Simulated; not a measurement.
# IrHf3N, PBE0: a self-consistent calculation at fixed positions

Program: an electronic-structure code (development build), plane waves with its own PAW datasets. The cell is a known structure type with other elements put in, at an estimated volume. It was generated, and needn't be a real material.

## Input

Lengths are in Å, energies in eV and positions fractional. Keys for the starting density, mixing and convergence are left out.

```yaml
crystal:
  lattice:
    - [4.29938, 0.0, 0.0]
    - [0.0, 4.29938, 0.0]
    - [0.0, 0.0, 4.29938]
  atoms:
    - { symbol: Ir, position: [0.0, 0.0, 0.0] }
    - { symbol: Hf, position: [0.0, 0.5, 0.5] }
    - { symbol: Hf, position: [0.5, 0.0, 0.5] }
    - { symbol: Hf, position: [0.5, 0.5, 0.0] }
    - { symbol: "N", position: [0.5, 0.5, 0.5] }
kpoints:
  mp_grid: { grid: [3, 3, 3], shift: [0, 0, 0] }
magnetization:
  spin_polarized: false
scf:
  occupations: { method: fermi_dirac }
hamiltonian:
  pseudopotentials: { kind: paw }
  xc: pbe0
basis:
  ecutwfc: 420
```

## Result

The hybrid ran on the mesh above. Its free energy and density were then corrected to a 4×4×4 mesh, by adding the change that a PBE run showed between the two meshes.

- Free energy: -59481.2906 eV per cell, -11896.2581 eV per atom (its zero depends on the PAW datasets)
- Valence electrons: 100
- k-points at the start of the run: 4
- Spin: not polarised

Electrons near each atom are the smooth valence density's integral over a sphere (radii in Å: Ir 1.40, Hf 1.40, N 1.02). The spheres may overlap, only waves up to 11 Å⁻¹ are summed, and the values aren't ionic charges.

| Atom | Electrons |
|---|---|
| Ir 1 | 15.93 |
| Hf 2 | 24.21 |
| Hf 3 | 24.21 |
| Hf 4 | 24.21 |
| N 5 | 5.29 |

Long-wave Fourier components of the smooth valence density, as its integral over the cell times exp(-iG·r), in electrons:

| h k l | d, Å | Re | Im |
|---|---|---|---|
| 0 0 1 | 4.299 | -12.0 | 0.00 |
| 0 1 0 | 4.299 | -12.0 | 0.00 |
| 1 0 0 | 4.299 | -12.0 | 0.00 |
| 0 1 1 | 3.040 | -3.96 | 0.00 |
| 0 1 -1 | 3.040 | -3.96 | 0.00 |
| 1 0 1 | 3.040 | -3.96 | 0.00 |
| 1 0 -1 | 3.040 | -3.96 | 0.00 |
| 1 1 0 | 3.040 | -3.96 | 0.00 |
| 1 -1 0 | 3.040 | -3.96 | 0.00 |
| 1 1 1 | 2.482 | 50.1 | 0.00 |
| 1 1 -1 | 2.482 | 50.1 | 0.00 |
| 1 -1 1 | 2.482 | 50.1 | 0.00 |
| 1 -1 -1 | 2.482 | 50.1 | 0.00 |
| 0 0 2 | 2.150 | 48.1 | 0.00 |

This state isn't known to be the ground state.
